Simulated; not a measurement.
# Bi2S8P2, r2SCAN: a self-consistent calculation at fixed positions

Program: an electronic-structure code (development build), plane waves with its own PAW datasets. The cell is a known structure type with other elements put in, then strained and with its atoms displaced. It was generated, and needn't be a real material.

## Input

Lengths are in Å, energies in eV and positions fractional. Keys for the starting density, mixing and convergence are left out.

```yaml
crystal:
  lattice:
    - [5.728605, 3.758518, -0.07443]
    - [5.862284, -3.958852, -0.043708]
    - [0.281458, 0.022278, -6.56498]
  atoms:
    - { symbol: Bi, position: [0.535658, 0.476266, 0.031314] }
    - { symbol: S, position: [0.894621, 0.384882, 0.871977] }
    - { symbol: S, position: [0.630591, 0.104749, 0.148424] }
    - { symbol: S, position: [0.379975, 0.833464, 0.807549] }
    - { symbol: S, position: [0.137806, 0.646112, 0.218731] }
    - { symbol: S, position: [0.661416, 0.618603, 0.30598] }
    - { symbol: S, position: [0.40667, 0.31926, 0.692652] }
    - { symbol: Bi, position: [0.981947, 0.003149, 0.999645] }
    - { symbol: P, position: [0.538142, 0.039986, 0.835834] }
    - { symbol: P, position: [0.972334, 0.44402, 0.15793] }
    - { symbol: S, position: [0.136733, 0.153905, 0.288194] }
    - { symbol: S, position: [0.851039, 0.869701, 0.679275] }
kpoints:
  mp_grid: { grid: [3, 3, 3], shift: [0.5, 0.5, 0.5] }
magnetization:
  spin_polarized: false
scf:
  occupations: { method: gaussian, width: 0.0536 }
  lower_state_search: "off"
hamiltonian:
  pseudopotentials: { kind: paw }
  xc: r2scan
basis:
  ecutwfc: 500
```

## Result

- Free energy: -33587.3470 eV per cell, -2798.9456 eV per atom (its zero depends on the PAW datasets)
- Energy extrapolated to zero smearing: -33587.3470 eV per cell
- Valence electrons: 88
- k-points at the start of the run: 14
- Spin: not polarised

Electrons near each atom are the smooth valence density's integral over a sphere (radii in Å: Bi 1.40, S 1.32, P 1.39). The spheres may overlap, only waves up to 11 Å⁻¹ are summed, and the values aren't ionic charges.

| Atom | Electrons |
|---|---|
| Bi 1 | 12.95 |
| S 2 | 5.55 |
| S 3 | 5.49 |
| S 4 | 5.38 |
| S 5 | 5.35 |
| S 6 | 5.36 |
| S 7 | 5.39 |
| Bi 8 | 12.91 |
| P 9 | 4.98 |
| P 10 | 5.12 |
| S 11 | 5.37 |
| S 12 | 5.26 |

Long-wave Fourier components of the smooth valence density, as its integral over the cell times exp(-iG·r), in electrons:

| h k l | d, Å | Re | Im |
|---|---|---|---|
| 0 0 1 | 6.562 | 31.4 | -3.27 |
| 0 1 0 | 6.524 | 0.46 | -4.15 |
| 1 0 0 | 6.317 | -0.16 | 7.04 |
| 1 1 0 | 5.785 | 14.9 | 0.36 |
| 0 1 1 | 4.680 | -0.50 | 3.86 |
| 1 0 1 | 4.635 | 0.67 | -0.37 |
| 0 1 -1 | 4.574 | 0.85 | -12.4 |
| 1 0 -1 | 4.471 | 0.95 | 10.2 |
| 1 1 1 | 4.459 | 15.4 | -3.66 |
| 1 1 -1 | 4.229 | 22.5 | 0.18 |
| 1 -1 0 | 3.857 | 13.7 | -2.26 |
| 1 2 0 | 3.499 | 0.02 | 7.86 |
| 2 1 0 | 3.402 | -0.93 | -1.27 |
| 1 -1 1 | 3.337 | 4.83 | -2.12 |

This state isn't known to be the ground state.
